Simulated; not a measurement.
# Na2Sb2O6, a composed functional: a self-consistent calculation at fixed positions

Program: an electronic-structure code (development build), plane waves with its own PAW datasets. The cell is strained, with displaced atoms. It was generated, and needn't be a real material. It carries a charge of -2 e.

## Input

Lengths are in Å, energies in eV and positions fractional. Keys for the starting density, mixing and convergence are left out.

```yaml
crystal:
  lattice:
    - [2.574608, 4.546931, -0.038345]
    - [-2.676159, 4.605561, -0.086118]
    - [0.08171, -3.122817, 5.340163]
  atoms:
    - { symbol: Na, position: [0.631752, 0.641236, 0.911657] }
    - { symbol: Na, position: [0.363427, 0.360373, 0.083696] }
    - { symbol: Sb, position: [0.834217, 0.837952, 0.512208] }
    - { symbol: Sb, position: [0.165632, 0.159935, 0.474329] }
    - { symbol: O, position: [0.815373, 0.03332, 0.289982] }
    - { symbol: O, position: [0.451347, 0.80064, 0.293107] }
    - { symbol: O, position: [0.042529, 0.434898, 0.295761] }
    - { symbol: O, position: [0.198757, 0.951922, 0.718807] }
    - { symbol: O, position: [0.56577, 0.194925, 0.716975] }
    - { symbol: O, position: [0.959396, 0.566642, 0.714197] }
kpoints:
  mp_grid: { grid: [3, 3, 2], shift: [0, 0, 0] }
magnetization:
  spin_polarized: false
scf:
  occupations: { method: fermi_dirac, width: 0.025 }
hamiltonian:
  pseudopotentials: { kind: paw }
  xc: { exchange: pbesol, correlation: pbesol, exx: { coeff: 0.2 } }
total_charge: -2
basis:
  ecutwfc: 420
```

## Result

The hybrid ran on the mesh above. Its free energy and density were then corrected to a 4×4×4 mesh, by adding the change that a PBEsol run showed between the two meshes.

- Free energy: -19166.1314 eV per cell, -1916.6131 eV per atom (its zero depends on the PAW datasets)
- Valence electrons: 86
- k-points at the start of the run: 10
- Spin: not polarised

Electrons near each atom are the smooth valence density's integral over a sphere (radii in Å: Na 1.40, Sb 1.40, O 0.95). The spheres may overlap, only waves up to 11 Å⁻¹ are summed, and the values aren't ionic charges.

| Atom | Electrons |
|---|---|
| Na 1 | 8.57 |
| Na 2 | 8.50 |
| Sb 3 | 14.32 |
| Sb 4 | 14.30 |
| O 5 | 5.87 |
| O 6 | 5.93 |
| O 7 | 5.90 |
| O 8 | 5.81 |
| O 9 | 5.87 |
| O 10 | 5.83 |

Long-wave Fourier components of the smooth valence density, as the integral over the cell of the density times exp(-iG·r), in electrons:

| h k l | d, Å | Re | Im |
|---|---|---|---|
| 0 0 1 | 5.297 | -18.4 | -0.50 |
| 1 1 -1 | 4.427 | 7.67 | -0.64 |
| 0 1 0 | 4.382 | 6.31 | 0.67 |
| 1 0 0 | 4.341 | 5.38 | 0.09 |
| 0 1 -1 | 4.030 | -14.8 | 0.16 |
| 1 0 -1 | 3.919 | -15.5 | 0.46 |
| 1 1 0 | 3.919 | -15.8 | -0.08 |
| 1 1 -2 | 3.040 | -23.1 | 1.25 |
| 1 0 1 | 2.984 | -21.2 | -1.03 |
| 0 1 1 | 2.963 | -21.4 | -0.75 |
| 1 2 -1 | 2.662 | 16.3 | -1.16 |
| 0 1 -2 | 2.650 | 7.94 | -1.07 |
| 0 0 2 | 2.648 | -0.84 | 2.83 |
| 1 -1 0 | 2.625 | 17.4 | 0.43 |

This state isn't known to be the ground state.
